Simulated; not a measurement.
# Ag2CdSr2, BLYP: a self-consistent calculation at fixed positions

Program: an electronic-structure code (development build), plane waves with its own PAW datasets. The cell is a known structure type with other elements put in, at an estimated volume. It was generated, and needn't be a real material.

## Input

Lengths are in Å, energies in eV and positions fractional. Keys for the starting density, mixing and convergence are left out.

```yaml
crystal:
  lattice:
    - [-2.315792, 3.014399, 4.666222]
    - [4.631584, 0.0, 0.0]
    - [2.315792, 3.014399, -4.666222]
  atoms:
    - { symbol: Ag, position: [0.73034, 0.5, 0.73034] }
    - { symbol: Ag, position: [0.26966, 0.5, 0.26966] }
    - { symbol: Cd, position: [0.0, 0.0, 0.0] }
    - { symbol: Sr, position: [0.69995, 0.19995, 0.30005] }
    - { symbol: Sr, position: [0.30005, 0.80005, 0.69995] }
kpoints:
  mp_grid: { grid: [4, 4, 4], shift: [0.0, 0.0, 0.0] }
magnetization:
  spin_polarized: false
scf:
  occupations: { method: fermi_dirac, width: 0.0123 }
  lower_state_search: "off"
hamiltonian:
  pseudopotentials: { kind: paw }
  xc: blyp
basis:
  ecutwfc: 420
```

## Result

- Free energy: -30596.4687 eV per cell, -6119.2937 eV per atom (its zero depends on the PAW datasets)
- Energy extrapolated to zero smearing: -30596.4672 eV per cell
- Valence electrons: 78
- k-points at the start of the run: 18
- Spin: not polarised

Electrons near each atom are the smooth valence density's integral over a sphere (radii in Å: Ag 1.40, Cd 1.40, Sr 1.40). The spheres may overlap, only waves up to 11 Å⁻¹ are summed, and the values aren't ionic charges.

| Atom | Electrons |
|---|---|
| Ag 1 | 18.16 |
| Ag 2 | 18.16 |
| Cd 3 | 18.86 |
| Sr 4 | 8.07 |
| Sr 5 | 8.07 |

Long-wave Fourier components of the smooth valence density, as its integral over the cell times exp(-iG·r), in electrons:

| h k l | d, Å | Re | Im |
|---|---|---|---|
| 0 0 1 | 5.064 | 8.69 | 0.00 |
| 1 0 0 | 5.064 | 8.69 | 0.00 |
| 1 0 -1 | 4.666 | 37.6 | 0.00 |
| 0 1 0 | 4.149 | -10.5 | 0.00 |
| 1 -1 -1 | 4.149 | -10.5 | 0.00 |
| 0 1 1 | 3.673 | 7.39 | 0.00 |
| 1 -1 0 | 3.673 | 7.39 | 0.00 |
| 1 0 1 | 3.014 | -1.72 | 0.00 |
| 0 1 -1 | 2.886 | 23.2 | 0.00 |
| 1 1 0 | 2.886 | 23.2 | 0.00 |
| 1 -1 -2 | 2.886 | 23.2 | 0.00 |
| 2 -1 -1 | 2.886 | 23.2 | 0.00 |
| 1 0 -2 | 2.764 | 16.5 | 0.00 |
| 2 0 -1 | 2.764 | 16.5 | 0.00 |

This state isn't known to be the ground state.
